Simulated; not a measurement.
# WOCl4, a composed functional: a self-consistent calculation at fixed positions

Program: an electronic-structure code (development build), plane waves with its own PAW datasets. The cell is strained, with displaced atoms. It was generated, and needn't be a real material.

## Input

Lengths are in Å, energies in eV and positions fractional. Keys for the starting density, mixing and convergence are left out.

```yaml
crystal:
  lattice:
    - [0.058957, 0.0444, 3.925019]
    - [4.360679, -4.232989, 1.977959]
    - [4.252095, 4.183362, -1.852813]
  atoms:
    - { symbol: W, position: [0.029203, 0.962327, 0.011189] }
    - { symbol: O, position: [0.498198, 0.009417, 0.981184] }
    - { symbol: Cl, position: [0.328326, 0.82319, 0.337632] }
    - { symbol: Cl, position: [0.092128, 0.703554, 0.806586] }
    - { symbol: Cl, position: [0.796143, 0.191865, 0.63405] }
    - { symbol: Cl, position: [0.056116, 0.345655, 0.187949] }
kpoints:
  mp_grid: { grid: [4, 2, 2], shift: [0, 0, 0] }
magnetization:
  spin_polarized: false
scf:
  occupations: { method: fermi_dirac }
hamiltonian:
  pseudopotentials: { kind: paw }
  xc: { preset: r2scan0, exx: 0.365 }
basis:
  ecutwfc: 500
```

## Result

The hybrid ran on the mesh above. Its free energy and density were then corrected to a 5×3×3 mesh, by adding the change that an r2SCAN run showed between the two meshes.

- Free energy: -15294.5132 eV per cell, -2549.0855 eV per atom (its zero depends on the PAW datasets)
- Valence electrons: 48
- k-points at the start of the run: 12
- Spin: not polarised

Electrons near each atom are the smooth valence density's integral over a sphere (radii in Å: W 1.40, O 0.95, Cl 1.28). The spheres may overlap, only waves up to 11 Å⁻¹ are summed, and the values aren't ionic charges.

| Atom | Electrons |
|---|---|
| W 1 | 12.68 |
| O 2 | 5.73 |
| Cl 3 | 6.31 |
| Cl 4 | 6.47 |
| Cl 5 | 6.15 |
| Cl 6 | 6.17 |

Long-wave Fourier components of the smooth valence density, as the integral over the cell of the density times exp(-iG·r), in electrons:

| h k l | d, Å | Re | Im |
|---|---|---|---|
| 0 1 0 | 6.071 | 16.3 | 2.41 |
| 0 0 1 | 5.997 | 14.1 | -0.74 |
| 0 1 1 | 4.305 | 9.67 | 3.79 |
| 0 1 -1 | 4.229 | 11.0 | 2.04 |
| 1 1 0 | 3.611 | 7.93 | -0.95 |
| 1 0 0 | 3.590 | 10.1 | -4.99 |
| 1 0 -1 | 3.530 | 11.7 | -4.74 |
| 1 1 -1 | 3.528 | 7.53 | -1.63 |
| 0 2 0 | 3.035 | 1.75 | 4.78 |
| 0 0 2 | 2.999 | 4.10 | -0.57 |
| 1 1 1 | 2.788 | -8.17 | 5.02 |
| 1 2 0 | 2.772 | 3.06 | 3.35 |
| 1 0 1 | 2.768 | 0.10 | -2.09 |
| 1 -1 0 | 2.745 | -6.77 | -0.14 |

This state isn't known to be the ground state.
